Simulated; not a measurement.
# F6CrHg, r2SCAN: a self-consistent calculation at fixed positions

Program: an electronic-structure code (development build), plane waves with its own PAW datasets. The cell is strained, with displaced atoms. It was generated, and needn't be a real material.

## Input

Lengths are in Å, energies in eV and positions fractional. Keys for the starting density, mixing and convergence are left out.

```yaml
crystal:
  lattice:
    - [5.11627, 0.062413, -0.025684]
    - [-2.504084, 4.557151, 0.083897]
    - [-0.05985, -2.982821, 4.861041]
  atoms:
    - { symbol: F, position: [0.266999, 0.869325, 0.812858] }
    - { symbol: F, position: [0.924678, 0.19629, 0.784881] }
    - { symbol: F, position: [0.619562, 0.562431, 0.822373] }
    - { symbol: F, position: [0.760958, 0.120533, 0.200855] }
    - { symbol: F, position: [0.070287, 0.813505, 0.190485] }
    - { symbol: F, position: [0.401738, 0.473022, 0.218521] }
    - { symbol: Cr, position: [0.035854, 0.032179, 0.009744] }
    - { symbol: Hg, position: [0.485948, 0.949026, 0.479324] }
kpoints:
  mp_grid: { grid: [4, 5, 4], shift: [0.0, 0.0, 0.5] }
magnetization:
  spin_polarized: true
scf:
  occupations: { method: fermi_dirac, width: 0.1479 }
hamiltonian:
  pseudopotentials: { kind: paw }
  xc: r2scan
basis:
  ecutwfc: 500
```

## Result

- Free energy: -22068.4509 eV per cell, -2758.5564 eV per atom (its zero depends on the PAW datasets)
- Energy extrapolated to zero smearing: -22068.3235 eV per cell
- Valence electrons: 76
- k-points at the start of the run: 40
- Spin: collinear
- Total spin moment of the cell: about 2.0 μB

Electrons near each atom are the smooth valence density's integral over a sphere (radii in Å: F 0.96, Cr 1.40, Hg 1.40). The spheres may overlap, only waves up to 11 Å⁻¹ are summed, and the values aren't ionic charges. The spin moments are the program's own, from other spheres that don't overlap.

| Atom | Electrons | Spin moment, μB |
|---|---|---|
| F 1 | 6.68 | -0.04 |
| F 2 | 6.67 | -0.03 |
| F 3 | 6.62 | -0.08 |
| F 4 | 6.69 | -0.04 |
| F 5 | 6.69 | -0.02 |
| F 6 | 6.73 | -0.02 |
| Cr 7 | 13.85 | 1.90 |
| Hg 8 | 18.36 | -0.04 |

Long-wave Fourier components of the smooth valence density, as its integral over the cell times exp(-iG·r), in electrons:

| h k l | d, Å | Re | Im |
|---|---|---|---|
| 0 0 1 | 4.906 | 7.56 | -3.15 |
| 0 1 -1 | 4.340 | -3.48 | -2.45 |
| 1 0 0 | 4.323 | -3.51 | -2.86 |
| 1 -1 0 | 4.263 | -2.75 | 4.81 |
| 0 1 0 | 3.948 | 25.5 | 4.00 |
| 1 0 -1 | 3.837 | 25.8 | -1.96 |
| 1 -1 1 | 3.751 | 25.5 | -5.21 |
| 1 -1 -1 | 2.863 | 19.5 | -3.64 |
| 1 0 1 | 2.861 | 19.4 | 0.41 |
| 0 1 -2 | 2.827 | 21.0 | 2.97 |
| 1 1 -1 | 2.653 | 3.78 | 0.87 |
| 1 -2 1 | 2.597 | 4.89 | -3.80 |
| 2 -1 0 | 2.558 | 2.32 | -2.38 |
| 0 1 1 | 2.513 | -1.66 | -4.92 |

This state isn't known to be the ground state.
